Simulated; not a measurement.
# IrSb2, PBE: a self-consistent calculation at fixed positions

Program: an electronic-structure code (development build), plane waves with its own PAW datasets. The cell is a known structure type with other elements put in, then strained and with its atoms displaced. It was generated, and needn't be a real material.

## Input

Lengths are in Å, energies in eV and positions fractional. Keys for the starting density, mixing and convergence are left out.

```yaml
crystal:
  lattice:
    - [-0.010125, 3.235212, 3.347787]
    - [3.1408, 0.053275, 3.284386]
    - [3.183098, 3.214109, 0.010978]
  atoms:
    - { symbol: Ir, position: [0.020708, 0.983139, 0.00754] }
    - { symbol: Sb, position: [0.246768, 0.247802, 0.259644] }
    - { symbol: Sb, position: [0.758835, 0.752954, 0.740588] }
kpoints:
  mp_grid: { grid: [5, 5, 5], shift: [0.5, 0.5, 0.5] }
magnetization:
  spin_polarized: false
scf:
  occupations: { method: fermi_dirac, width: 0.033 }
  lower_state_search: "off"
hamiltonian:
  pseudopotentials: { kind: paw }
  xc: pbe
basis:
  ecutwfc: 420
```

## Result

- Free energy: -24904.6643 eV per cell, -8301.5548 eV per atom (its zero depends on the PAW datasets)
- Energy extrapolated to zero smearing: -24904.6615 eV per cell
- Valence electrons: 47
- k-points at the start of the run: 63
- Spin: not polarised

Electrons near each atom are the smooth valence density's integral over a sphere (radii in Å: Ir 1.40, Sb 1.40). The spheres may overlap, only waves up to 11 Å⁻¹ are summed, and the values aren't ionic charges.

| Atom | Electrons |
|---|---|
| Ir 1 | 16.05 |
| Sb 2 | 13.16 |
| Sb 3 | 13.16 |

Long-wave Fourier components of the smooth valence density, as the integral over the cell of the density times exp(-iG·r), in electrons:

| h k l | d, Å | Re | Im |
|---|---|---|---|
| 1 0 0 | 3.757 | 12.7 | -1.58 |
| 1 1 1 | 3.743 | 12.1 | -0.86 |
| 0 0 1 | 3.727 | 10.7 | -0.57 |
| 0 1 0 | 3.662 | 12.1 | 1.26 |
| 1 1 0 | 3.310 | -8.15 | 0.12 |
| 1 0 1 | 3.197 | -8.20 | -1.52 |
| 0 1 1 | 3.167 | -8.00 | 0.67 |
| 2 1 1 | 2.326 | 21.0 | -2.00 |
| 1 0 -1 | 2.307 | 20.9 | -0.83 |
| 0 1 -1 | 2.273 | 20.4 | 1.06 |
| 1 2 1 | 2.269 | 20.5 | -0.07 |
| 1 1 2 | 2.262 | 20.3 | -1.12 |
| 1 -1 0 | 2.238 | 20.0 | -1.81 |
| 2 1 0 | 2.001 | 4.43 | -0.81 |

This state isn't known to be the ground state.
